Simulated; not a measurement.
# Rh3Sc, PBEsol: a self-consistent calculation at fixed positions

Program: an electronic-structure code (development build), plane waves with its own PAW datasets. The cell matches entry 2310176 of the Crystallography Open Database, at 0.972 times its volume per atom.

## Input

Lengths are in Å, energies in eV and positions fractional. Keys for the starting density, mixing and convergence are left out.

```yaml
crystal:
  lattice:
    - [3.86266874, 0.0, 0.0]
    - [0.0, 3.86266874, 0.0]
    - [0.0, 0.0, 3.86266874]
  atoms:
    - { symbol: Rh, position: [0.0, 0.5, 0.5] }
    - { symbol: Rh, position: [0.5, 0.0, 0.5] }
    - { symbol: Rh, position: [0.5, 0.5, 0.0] }
    - { symbol: Sc, position: [0.0, 0.0, 0.0] }
kpoints:
  mp_grid: { grid: [5, 5, 5], shift: [0.0, 0.0, 0.0] }
magnetization:
  spin_polarized: false
scf:
  occupations: { method: fermi_dirac }
  lower_state_search: "off"
hamiltonian:
  pseudopotentials: { kind: paw }
  xc: pbesol
basis:
  ecutwfc: 420
```

## Result

- Free energy: -21130.0290 eV per cell, -5282.5073 eV per atom (its zero depends on the PAW datasets)
- Energy extrapolated to zero smearing: -21129.9694 eV per cell
- Valence electrons: 62
- k-points at the start of the run: 10
- Spin: not polarised

Electrons near each atom are the smooth valence density's integral over a sphere (radii in Å: Rh 1.40, Sc 1.40). The spheres may overlap, only waves up to 11 Å⁻¹ are summed, and the values aren't ionic charges.

| Atom | Electrons |
|---|---|
| Rh 1 | 16.43 |
| Rh 2 | 16.43 |
| Rh 3 | 16.43 |
| Sc 4 | 10.01 |

Long-wave Fourier components of the smooth valence density, as its integral over the cell times exp(-iG·r), in electrons:

| h k l | d, Å | Re | Im |
|---|---|---|---|
| 0 0 1 | 3.863 | -5.05 | 0.00 |
| 0 1 0 | 3.863 | -5.05 | 0.00 |
| 1 0 0 | 3.863 | -5.05 | 0.00 |
| 0 1 1 | 2.731 | -3.99 | 0.00 |
| 0 1 -1 | 2.731 | -3.99 | 0.00 |
| 1 0 1 | 2.731 | -3.99 | 0.00 |
| 1 0 -1 | 2.731 | -3.99 | 0.00 |
| 1 1 0 | 2.731 | -3.99 | 0.00 |
| 1 -1 0 | 2.731 | -3.99 | 0.00 |
| 1 1 1 | 2.230 | 27.9 | 0.00 |
| 1 1 -1 | 2.230 | 27.9 | 0.00 |
| 1 -1 1 | 2.230 | 27.9 | 0.00 |
| 1 -1 -1 | 2.230 | 27.9 | 0.00 |
| 0 0 2 | 1.931 | 22.7 | 0.00 |

This state isn't known to be the ground state.
